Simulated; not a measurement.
# Dy2Te2, PBE: a self-consistent calculation at fixed positions

Program: an electronic-structure code (development build), plane waves with its own PAW datasets. The cell matches entry 9008626 of the Crystallography Open Database, at 0.985 times its volume per atom.

## Input

Lengths are in Å, energies in eV and positions fractional. Keys for the starting density, mixing and convergence are left out.

```yaml
crystal:
  lattice:
    - [0.0, 3.0304836, 3.0304836]
    - [3.0304836, 0.0, 3.0304836]
    - [6.0609672, 6.0609672, 0.0]
  atoms:
    - { symbol: Dy, position: [0.0, 0.0, 0.0], spin: 5.0 }
    - { symbol: Dy, position: [0.0, 0.0, 0.5], spin: -5.0 }
    - { symbol: Te, position: [0.5, 0.5, 0.25], spin: 0.0 }
    - { symbol: Te, position: [0.5, 0.5, 0.75], spin: 0.0 }
kpoints:
  mp_grid: { grid: [5, 5, 3], shift: [0.0, 0.0, 0.0] }
magnetization:
  spin_polarized: true
scf:
  occupations: { method: fermi_dirac }
hamiltonian:
  pseudopotentials: { kind: paw }
  xc: pbe
basis:
  ecutwfc: 420
```

## Result

- Free energy: -35176.6474 eV per cell, -8794.1618 eV per atom (its zero depends on the PAW datasets)
- Energy extrapolated to zero smearing: -35176.5239 eV per cell
- Valence electrons: 72
- k-points at the start of the run: 38 (the crystal's symmetry wasn't imposed)
- Spin: collinear
- Total spin moment of the cell: about 0.0 μB

Electrons near each atom are the smooth valence density's integral over a sphere (radii in Å: Dy 1.40, Te 1.40). The spheres may overlap, only waves up to 11 Å⁻¹ are summed, and the values aren't ionic charges. The spin moments are the program's own, from other spheres that don't overlap.

| Atom | Electrons | Spin moment, μB |
|---|---|---|
| Dy 1 | 17.91 | 4.48 |
| Dy 2 | 17.91 | -4.48 |
| Te 3 | 14.35 | 0.00 |
| Te 4 | 14.35 | 0.00 |

Long-wave Fourier components of the smooth valence density, as its integral over the cell times exp(-iG·r), in electrons:

| h k l | d, Å | Re | Im |
|---|---|---|---|
| 0 0 2 | 3.499 | 6.55 | 0.00 |
| 0 1 0 | 3.499 | 6.55 | 0.00 |
| 1 0 0 | 3.499 | 6.55 | 0.00 |
| 1 1 2 | 3.499 | 6.55 | 0.00 |
| 0 1 2 | 3.030 | 44.4 | 0.00 |
| 1 0 2 | 3.030 | 44.4 | 0.00 |
| 1 1 0 | 3.030 | 44.4 | 0.00 |
| 0 1 -2 | 2.143 | 31.8 | 0.00 |
| 1 0 -2 | 2.143 | 31.8 | 0.00 |
| 1 1 4 | 2.143 | 31.8 | 0.00 |
| 1 2 2 | 2.143 | 31.8 | 0.00 |
| 1 -1 0 | 2.143 | 31.8 | 0.00 |
| 2 1 2 | 2.143 | 31.8 | 0.00 |
| 0 1 4 | 1.827 | 4.97 | 0.00 |

This state isn't known to be the ground state. An open f shell has many self-consistent states, and a run often ends in a higher one.
